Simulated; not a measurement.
# SrTiO3, PBE0: a self-consistent calculation at fixed positions

Program: an electronic-structure code (development build), plane waves with its own PAW datasets. The cell is strained, with displaced atoms. It was generated, and needn't be a real material.

## Input

Lengths are in Å, energies in eV and positions fractional. Keys for the starting density, mixing and convergence are left out.

```yaml
crystal:
  lattice:
    - [3.967503, 0.023989, 0.022245]
    - [0.023989, 4.068597, 0.001386]
    - [0.022245, 0.001386, 4.009932]
  atoms:
    - { symbol: Sr, position: [0.474476, 0.401433, 0.499087] }
    - { symbol: Ti, position: [0.021525, 0.027459, 0.989314] }
    - { symbol: O, position: [0.548498, 0.05963, 0.968416] }
    - { symbol: O, position: [0.979743, 0.510847, 0.033091] }
    - { symbol: O, position: [0.004826, 0.016529, 0.53456] }
kpoints:
  mp_grid: { grid: [3, 3, 3], shift: [0, 0, 0] }
magnetization:
  spin_polarized: false
scf:
  occupations: { method: fermi_dirac }
hamiltonian:
  pseudopotentials: { kind: paw }
  xc: pbe0
basis:
  ecutwfc: 420
```

## Result

The hybrid ran on the mesh above. Its free energy and density were then corrected to a 5×5×5 mesh, by adding the change that a PBE run showed between the two meshes.

- Free energy: -7755.3667 eV per cell, -1551.0733 eV per atom (its zero depends on the PAW datasets)
- Valence electrons: 40
- k-points at the start of the run: 14
- Spin: not polarised

Electrons near each atom are the smooth valence density's integral over a sphere (radii in Å: Sr 1.40, Ti 1.40, O 0.95). The spheres may overlap, only waves up to 11 Å⁻¹ are summed, and the values aren't ionic charges.

| Atom | Electrons |
|---|---|
| Sr 1 | 8.12 |
| Ti 2 | 11.76 |
| O 3 | 5.79 |
| O 4 | 5.71 |
| O 5 | 5.77 |

Long-wave Fourier components of the smooth valence density, as its integral over the cell times exp(-iG·r), in electrons:

| h k l | d, Å | Re | Im |
|---|---|---|---|
| 0 1 0 | 4.068 | 8.23 | -7.28 |
| 0 0 1 | 4.010 | 7.53 | 1.64 |
| 1 0 0 | 3.967 | 7.80 | -0.03 |
| 1 1 0 | 2.857 | 6.10 | 2.97 |
| 0 1 1 | 2.857 | 6.22 | 3.72 |
| 0 1 -1 | 2.855 | 5.13 | -2.65 |
| 1 0 1 | 2.836 | 6.75 | 1.50 |
| 1 -1 0 | 2.824 | 6.30 | -2.49 |
| 1 0 -1 | 2.804 | 6.76 | 2.03 |
| 1 1 1 | 2.336 | -7.18 | -0.07 |
| 1 1 -1 | 2.318 | -6.60 | -2.74 |
| 1 -1 1 | 2.317 | -8.10 | 1.63 |
| 1 -1 -1 | 2.300 | -7.68 | -0.75 |
| 0 2 0 | 2.034 | 13.8 | -2.58 |

This state isn't known to be the ground state.
